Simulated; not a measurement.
# Ag2Mg2Sb2H, r2SCAN: a self-consistent calculation at fixed positions

Program: an electronic-structure code (development build), plane waves with its own PAW datasets. The cell is a crystal's, with a point defect. It was generated, and needn't be a real material.

## Input

Lengths are in Å, energies in eV and positions fractional. Keys for the starting density, mixing and convergence are left out.

```yaml
crystal:
  lattice:
    - [-3.408641, 6.817553, 3.423593]
    - [3.394308, 0.001178, 3.406903]
    - [3.406392, 3.413104, -0.010905]
  atoms:
    - { symbol: Ag, position: [0.11293, 0.370714, 0.27085] }
    - { symbol: Ag, position: [0.621343, 0.877574, 0.237398] }
    - { symbol: Mg, position: [0.23847, 0.729691, 0.499492] }
    - { symbol: Mg, position: [0.75612, 0.257131, 0.502846] }
    - { symbol: Sb, position: [0.995323, 0.004246, 0.993273] }
    - { symbol: Sb, position: [0.499792, 0.508752, 0.012855] }
    - { symbol: H, position: [0.890955, 0.631891, 0.686635] }
kpoints:
  mp_grid: { grid: [3, 5, 5], shift: [0.0, 0.0, 0.0] }
magnetization:
  spin_polarized: false
scf:
  occupations: { method: fermi_dirac, width: 0.0961 }
  lower_state_search: "off"
hamiltonian:
  pseudopotentials: { kind: paw }
  xc: r2scan
basis:
  ecutwfc: 500
```

## Result

- Free energy: -32074.0287 eV per cell, -4582.0041 eV per atom (its zero depends on the PAW datasets)
- Energy extrapolated to zero smearing: -32073.9869 eV per cell
- Valence electrons: 89
- k-points at the start of the run: 38
- Spin: not polarised

Electrons near each atom are the smooth valence density's integral over a sphere (radii in Å: Ag 1.40, Mg 1.40, Sb 1.40, H 0.66). The spheres may overlap, only waves up to 11 Å⁻¹ are summed, and the values aren't ionic charges.

| Atom | Electrons |
|---|---|
| Ag 1 | 18.09 |
| Ag 2 | 18.06 |
| Mg 3 | 8.65 |
| Mg 4 | 8.66 |
| Sb 5 | 13.01 |
| Sb 6 | 13.02 |
| H 7 | 0.52 |

Long-wave Fourier components of the smooth valence density, as the integral over the cell of the density times exp(-iG·r), in electrons:

| h k l | d, Å | Re | Im |
|---|---|---|---|
| 1 0 0 | 7.885 | 2.42 | 1.72 |
| 1 0 1 | 4.118 | -3.57 | 3.71 |
| 0 1 0 | 4.112 | -1.51 | 0.43 |
| 0 1 1 | 4.102 | 3.07 | 2.70 |
| 0 0 1 | 3.948 | 4.82 | -29.0 |
| 2 0 0 | 3.942 | 9.14 | -28.5 |
| 1 1 1 | 3.931 | 5.38 | 27.0 |
| 1 -1 0 | 3.930 | 4.54 | 30.3 |
| 1 1 0 | 3.417 | 5.92 | -1.03 |
| 2 0 1 | 3.411 | 5.95 | -1.53 |
| 1 -1 -1 | 3.404 | 6.22 | -0.36 |
| 1 0 -1 | 3.139 | -3.01 | 0.65 |
| 2 1 1 | 3.129 | -1.74 | 0.71 |
| 2 -1 0 | 3.123 | -0.59 | 0.18 |

This state isn't known to be the ground state.
